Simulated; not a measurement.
# K2F6AgNa, PBE: a self-consistent calculation at fixed positions

Program: an electronic-structure code (development build), plane waves with its own PAW datasets. The cell is a known structure type with other elements put in, at an estimated volume. It was generated, and needn't be a real material.

## Input

Lengths are in Å, energies in eV and positions fractional. Keys for the starting density, mixing and convergence are left out.

```yaml
crystal:
  lattice:
    - [0.0, 4.228251, 4.228251]
    - [4.228251, 0.0, 4.228251]
    - [4.228251, 4.228251, 0.0]
  atoms:
    - { symbol: K, position: [0.25, 0.25, 0.25] }
    - { symbol: K, position: [0.75, 0.75, 0.75] }
    - { symbol: F, position: [0.762, 0.238, 0.238] }
    - { symbol: F, position: [0.238, 0.762, 0.238] }
    - { symbol: F, position: [0.238, 0.762, 0.762] }
    - { symbol: F, position: [0.762, 0.238, 0.762] }
    - { symbol: F, position: [0.238, 0.238, 0.762] }
    - { symbol: F, position: [0.762, 0.762, 0.238] }
    - { symbol: Ag, position: [0.0, 0.0, 0.0] }
    - { symbol: Na, position: [0.5, 0.5, 0.5] }
kpoints:
  mp_grid: { grid: [4, 4, 4], shift: [0.0, 0.0, 0.0] }
magnetization:
  spin_polarized: false
scf:
  occupations: { method: fermi_dirac, width: 0.1291 }
  lower_state_search: "off"
hamiltonian:
  pseudopotentials: { kind: paw }
  xc: pbe
basis:
  ecutwfc: 420
```

## Result

- Free energy: -17006.8834 eV per cell, -1700.6883 eV per atom (its zero depends on the PAW datasets)
- Energy extrapolated to zero smearing: -17006.7241 eV per cell
- Valence electrons: 88
- k-points at the start of the run: 8
- Spin: not polarised

Electrons near each atom are the smooth valence density's integral over a sphere (radii in Å: K 1.40, F 0.96, Ag 1.40, Na 1.40). The spheres may overlap, only waves up to 11 Å⁻¹ are summed, and the values aren't ionic charges.

| Atom | Electrons |
|---|---|
| K 1 | 7.80 |
| K 2 | 7.80 |
| F 3 | 6.69 |
| F 4 | 6.69 |
| F 5 | 6.69 |
| F 6 | 6.69 |
| F 7 | 6.69 |
| F 8 | 6.69 |
| Ag 9 | 18.53 |
| Na 10 | 8.56 |

Long-wave Fourier components of the smooth valence density, as its integral over the cell times exp(-iG·r), in electrons:

| h k l | d, Å | Re | Im |
|---|---|---|---|
| 0 0 1 | 4.882 | 10.9 | 0.00 |
| 0 1 0 | 4.882 | 10.9 | 0.00 |
| 1 0 0 | 4.882 | 10.9 | 0.00 |
| 1 1 1 | 4.882 | 10.9 | 0.00 |
| 0 1 1 | 4.228 | 22.3 | 0.00 |
| 1 0 1 | 4.228 | 22.3 | 0.00 |
| 1 1 0 | 4.228 | 22.3 | 0.00 |
| 0 1 -1 | 2.990 | 18.4 | 0.00 |
| 1 0 -1 | 2.990 | 18.4 | 0.00 |
| 1 1 2 | 2.990 | 18.4 | 0.00 |
| 1 2 1 | 2.990 | 18.4 | 0.00 |
| 1 -1 0 | 2.990 | 18.4 | 0.00 |
| 2 1 1 | 2.990 | 18.4 | 0.00 |
| 0 1 2 | 2.550 | 4.01 | 0.00 |

This state isn't known to be the ground state.
